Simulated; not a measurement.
# Rh4C8Ce4, PBE: a self-consistent calculation at fixed positions

Program: an electronic-structure code (development build), plane waves with its own PAW datasets. The cell is strained, with displaced atoms. It was generated, and needn't be a real material.

## Input

Lengths are in Å, energies in eV and positions fractional. Keys for the starting density, mixing and convergence are left out.

```yaml
crystal:
  lattice:
    - [3.926946, 0.004707, 0.029866]
    - [0.004707, 3.94852, -0.002045]
    - [0.116129, -0.007952, 15.761187]
  atoms:
    - { symbol: Rh, position: [0.14994, 0.158818, 0.593769] }
    - { symbol: Rh, position: [0.844873, 0.153796, 0.342909] }
    - { symbol: Rh, position: [0.857397, 0.844122, 0.09346] }
    - { symbol: Rh, position: [0.155837, 0.849556, 0.846] }
    - { symbol: C, position: [0.135728, 0.159314, 0.458615] }
    - { symbol: C, position: [0.835232, 0.145436, 0.212755] }
    - { symbol: C, position: [0.854713, 0.839103, 0.960512] }
    - { symbol: C, position: [0.157701, 0.864162, 0.712429] }
    - { symbol: C, position: [0.148068, 0.654137, 0.639623] }
    - { symbol: C, position: [0.348103, 0.148198, 0.387299] }
    - { symbol: C, position: [0.846081, 0.356034, 0.136011] }
    - { symbol: C, position: [0.653978, 0.847842, 0.888389] }
    - { symbol: Ce, position: [0.349906, 0.364384, 0.999604] }
    - { symbol: Ce, position: [0.644503, 0.348113, 0.750076] }
    - { symbol: Ce, position: [0.653493, 0.64652, 0.50118] }
    - { symbol: Ce, position: [0.352771, 0.653242, 0.249743] }
kpoints:
  mp_grid: { grid: [5, 5, 2], shift: [0.0, 0.5, 0.5] }
magnetization:
  spin_polarized: false
scf:
  occupations: { method: fermi_dirac }
  lower_state_search: "off"
hamiltonian:
  pseudopotentials: { kind: paw }
  xc: pbe
basis:
  ecutwfc: 420
```

## Result

- Free energy: -53925.7017 eV per cell, -3370.3564 eV per atom (its zero depends on the PAW datasets)
- Energy extrapolated to zero smearing: -53925.2499 eV per cell
- Valence electrons: 148
- k-points at the start of the run: 25
- Spin: not polarised

Electrons near each atom are the smooth valence density's integral over a sphere (radii in Å: Rh 1.40, C 1.06, Ce 1.40). The spheres may overlap, only waves up to 11 Å⁻¹ are summed, and the values aren't ionic charges.

| Atom | Electrons |
|---|---|
| Rh 1 | 16.58 |
| Rh 2 | 16.67 |
| Rh 3 | 16.61 |
| Rh 4 | 16.66 |
| C 5 | 4.12 |
| C 6 | 4.00 |
| C 7 | 4.14 |
| C 8 | 4.07 |
| C 9 | 4.08 |
| C 10 | 4.14 |
| C 11 | 4.01 |
| C 12 | 4.15 |
| Ce 13 | 9.29 |
| Ce 14 | 9.28 |
| Ce 15 | 9.28 |
| Ce 16 | 9.28 |

Long-wave Fourier components of the smooth valence density, as its integral over the cell times exp(-iG·r), in electrons:

| h k l | d, Å | Re | Im |
|---|---|---|---|
| 0 0 1 | 15.760 | 0.40 | -0.05 |
| 0 0 2 | 7.880 | 0.18 | 0.24 |
| 0 0 3 | 5.253 | 0.48 | 0.84 |
| 0 1 0 | 3.949 | 19.8 | 0.09 |
| 0 0 4 | 3.940 | -14.7 | -23.1 |
| 1 0 0 | 3.927 | 21.1 | -0.12 |
| 0 1 -1 | 3.831 | 6.76 | 23.5 |
| 0 1 1 | 3.829 | -7.08 | 23.6 |
| 1 0 1 | 3.824 | 22.8 | 6.16 |
| 1 0 -1 | 3.797 | -22.3 | 6.80 |
| 1 0 2 | 3.536 | 0.38 | -6.92 |
| 0 1 -2 | 3.532 | -0.33 | -6.22 |
| 0 1 2 | 3.529 | -0.29 | 7.57 |
| 1 0 -2 | 3.494 | 0.41 | 6.59 |

This state isn't known to be the ground state.
